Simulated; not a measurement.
# In2BiO2, r2SCAN: a self-consistent calculation at fixed positions

Program: an electronic-structure code (development build), plane waves with its own PAW datasets. The cell is a known structure type with other elements put in, at an estimated volume. It was generated, and needn't be a real material.

## Input

Lengths are in Å, energies in eV and positions fractional. Keys for the starting density, mixing and convergence are left out.

```yaml
crystal:
  lattice:
    - [0.0, 3.921445, 0.0]
    - [3.921445, 0.0, 0.0]
    - [1.960722, 1.960722, -6.676372]
  atoms:
    - { symbol: In, position: [0.344, 0.344, 0.312] }
    - { symbol: In, position: [0.656, 0.656, 0.688] }
    - { symbol: Bi, position: [0.0, 0.0, 0.0] }
    - { symbol: O, position: [0.25, 0.75, 0.5] }
    - { symbol: O, position: [0.75, 0.25, 0.5] }
kpoints:
  mp_grid: { grid: [5, 5, 3], shift: [0.0, 0.0, 0.5] }
magnetization:
  spin_polarized: false
scf:
  occupations: { method: cold, width: 0.098 }
  lower_state_search: "off"
hamiltonian:
  pseudopotentials: { kind: paw }
  xc: r2scan
basis:
  ecutwfc: 500
```

## Result

- Free energy: -24770.4001 eV per cell, -4954.0800 eV per atom (its zero depends on the PAW datasets)
- Energy extrapolated to zero smearing: -24770.3992 eV per cell
- Valence electrons: 53
- k-points at the start of the run: 24
- Spin: not polarised

Electrons near each atom are the smooth valence density's integral over a sphere (radii in Å: In 1.40, Bi 1.40, O 0.95). The spheres may overlap, only waves up to 11 Å⁻¹ are summed, and the values aren't ionic charges.

| Atom | Electrons |
|---|---|
| In 1 | 11.22 |
| In 2 | 11.22 |
| Bi 3 | 12.72 |
| O 4 | 5.59 |
| O 5 | 5.59 |

Long-wave Fourier components of the smooth valence density, as its integral over the cell times exp(-iG·r), in electrons:

| h k l | d, Å | Re | Im |
|---|---|---|---|
| 0 0 1 | 6.676 | -7.24 | 0.00 |
| 0 1 0 | 3.763 | -0.22 | 0.00 |
| 0 1 1 | 3.763 | -0.22 | 0.00 |
| 1 0 0 | 3.763 | -0.22 | 0.00 |
| 1 0 1 | 3.763 | -0.22 | 0.00 |
| 0 0 2 | 3.338 | 6.76 | 0.00 |
| 0 1 2 | 2.942 | 22.1 | 0.00 |
| 0 1 -1 | 2.942 | 22.1 | 0.00 |
| 1 0 2 | 2.942 | 22.1 | 0.00 |
| 1 0 -1 | 2.942 | 22.1 | 0.00 |
| 1 1 1 | 2.773 | 12.6 | 0.00 |
| 1 -1 0 | 2.773 | 12.6 | 0.00 |
| 1 1 0 | 2.561 | 9.61 | 0.00 |
| 1 1 2 | 2.561 | 9.61 | 0.00 |

This state isn't known to be the ground state.
